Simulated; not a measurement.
# Cd2Ti2O6, r2SCAN: a self-consistent calculation at fixed positions

Program: an electronic-structure code (development build), plane waves with its own PAW datasets. The cell matches entry 1010027 of the Crystallography Open Database, at 0.972 times its volume per atom.

## Input

Lengths are in Å, energies in eV and positions fractional. Keys for the starting density, mixing and convergence are left out.

```yaml
crystal:
  lattice:
    - [5.76509956, 0.0, 0.0]
    - [3.42112102, 4.64029099, 0.0]
    - [3.42112102, 1.72813317, 4.30648975]
  atoms:
    - { symbol: Cd, position: [0.342, 0.342, 0.342] }
    - { symbol: Cd, position: [0.658, 0.658, 0.658] }
    - { symbol: Ti, position: [0.156, 0.156, 0.156], spin: 1.0 }
    - { symbol: Ti, position: [0.844, 0.844, 0.844], spin: 1.0 }
    - { symbol: O, position: [0.54, 0.97, 0.26] }
    - { symbol: O, position: [0.26, 0.54, 0.97] }
    - { symbol: O, position: [0.97, 0.26, 0.54] }
    - { symbol: O, position: [0.46, 0.03, 0.74] }
    - { symbol: O, position: [0.74, 0.46, 0.03] }
    - { symbol: O, position: [0.03, 0.74, 0.46] }
kpoints:
  mp_grid: { grid: [4, 4, 4], shift: [0.0, 0.0, 0.0] }
magnetization:
  spin_polarized: true
scf:
  occupations: { method: fermi_dirac, width: 0.0496 }
hamiltonian:
  pseudopotentials: { kind: paw }
  xc: r2scan
basis:
  ecutwfc: 500
```

## Result

- Free energy: -24956.8748 eV per cell, -2495.6875 eV per atom (its zero depends on the PAW datasets)
- Energy extrapolated to zero smearing: -24956.8747 eV per cell
- Valence electrons: 100
- k-points at the start of the run: 14
- Spin: collinear, with every site's spin moment under 0.01 μB

Electrons near each atom are the smooth valence density's integral over a sphere (radii in Å: Cd 1.40, Ti 1.40, O 0.95). The spheres may overlap, only waves up to 11 Å⁻¹ are summed, and the values aren't ionic charges.

| Atom | Electrons |
|---|---|
| Cd 1 | 19.78 |
| Cd 2 | 19.78 |
| Ti 3 | 10.90 |
| Ti 4 | 10.90 |
| O 5 | 5.77 |
| O 6 | 5.77 |
| O 7 | 5.77 |
| O 8 | 5.77 |
| O 9 | 5.77 |
| O 10 | 5.77 |

Long-wave Fourier components of the smooth valence density, as its integral over the cell times exp(-iG·r), in electrons:

| h k l | d, Å | Re | Im |
|---|---|---|---|
| 1 1 1 | 4.922 | 18.9 | 0.00 |
| 0 1 0 | 4.306 | -8.28 | 0.00 |
| 0 0 1 | 4.306 | -8.28 | 0.00 |
| 1 0 0 | 4.306 | -8.28 | 0.00 |
| 0 1 1 | 3.844 | -24.5 | 0.00 |
| 1 0 1 | 3.844 | -24.5 | 0.00 |
| 1 1 0 | 3.844 | -24.5 | 0.00 |
| 1 2 1 | 2.855 | -22.4 | 0.00 |
| 1 1 2 | 2.855 | -22.4 | 0.00 |
| 2 1 1 | 2.855 | -22.4 | 0.00 |
| 0 1 -1 | 2.599 | 26.0 | 0.00 |
| 1 0 -1 | 2.599 | 26.0 | 0.00 |
| 1 -1 0 | 2.599 | 26.0 | 0.00 |
| 1 2 2 | 2.469 | -4.14 | 0.00 |

This state isn't known to be the ground state.
